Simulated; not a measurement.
# Al4Tb2Ge2Rh, PBE: a self-consistent calculation at fixed positions

Program: an electronic-structure code (development build), plane waves with its own PAW datasets. The cell is a known structure type with other elements put in, then strained and with its atoms displaced. It was generated, and needn't be a real material.

## Input

Lengths are in Å, energies in eV and positions fractional. Keys for the starting density, mixing and convergence are left out.

```yaml
crystal:
  lattice:
    - [0.098007, 4.062669, 0.080753]
    - [4.187037, 0.098007, -0.119242]
    - [2.421459, 1.891436, -9.935922]
  atoms:
    - { symbol: Al, position: [0.068781, 0.575456, 0.861353] }
    - { symbol: Al, position: [0.583842, 0.062275, 0.865883] }
    - { symbol: Al, position: [0.920429, 0.429484, 0.13865] }
    - { symbol: Al, position: [0.427651, 0.93497, 0.134733] }
    - { symbol: Tb, position: [0.192804, 0.184829, 0.631158] }
    - { symbol: Tb, position: [0.807857, 0.808145, 0.369313] }
    - { symbol: Ge, position: [0.351454, 0.342559, 0.321887] }
    - { symbol: Ge, position: [0.663759, 0.665498, 0.672923] }
    - { symbol: Rh, position: [0.00226, 0.990892, 0.002516] }
kpoints:
  mp_grid: { grid: [5, 5, 2], shift: [0.5, 0.0, 0.0] }
magnetization:
  spin_polarized: false
scf:
  occupations: { method: fermi_dirac }
  lower_state_search: "off"
hamiltonian:
  pseudopotentials: { kind: paw }
  xc: pbe
basis:
  ecutwfc: 420
```

## Result

- Free energy: -37026.5944 eV per cell, -4114.0660 eV per atom (its zero depends on the PAW datasets)
- Energy extrapolated to zero smearing: -37025.7784 eV per cell
- Valence electrons: 95
- k-points at the start of the run: 26
- Spin: not polarised

Electrons near each atom are the smooth valence density's integral over a sphere (radii in Å: Al 1.40, Tb 1.40, Ge 1.40, Rh 1.40). The spheres may overlap, only waves up to 11 Å⁻¹ are summed, and the values aren't ionic charges.

| Atom | Electrons |
|---|---|
| Al 1 | 2.28 |
| Al 2 | 2.37 |
| Al 3 | 2.33 |
| Al 4 | 2.41 |
| Tb 5 | 16.95 |
| Tb 6 | 16.95 |
| Ge 7 | 13.11 |
| Ge 8 | 13.09 |
| Rh 9 | 16.80 |

Long-wave Fourier components of the smooth valence density, as its integral over the cell times exp(-iG·r), in electrons:

| h k l | d, Å | Re | Im |
|---|---|---|---|
| 0 0 1 | 9.899 | -13.5 | -0.43 |
| 0 0 2 | 4.949 | -3.26 | -0.92 |
| 0 1 1 | 4.137 | 13.5 | 0.97 |
| 0 1 0 | 4.041 | 12.0 | 1.36 |
| 1 0 0 | 4.007 | 10.6 | 0.54 |
| 1 0 1 | 3.943 | 14.5 | 0.07 |
| 0 1 2 | 3.626 | 8.54 | 0.00 |
| 1 0 -1 | 3.521 | 9.00 | -1.29 |
| 0 1 -1 | 3.441 | 8.84 | -0.55 |
| 1 0 2 | 3.394 | 8.04 | -0.70 |
| 0 0 3 | 3.300 | 49.0 | 0.35 |
| 1 1 1 | 2.985 | 51.1 | -0.36 |
| 0 1 3 | 2.961 | 23.4 | 0.27 |
| 1 0 -2 | 2.893 | 24.4 | 0.69 |

This state isn't known to be the ground state.
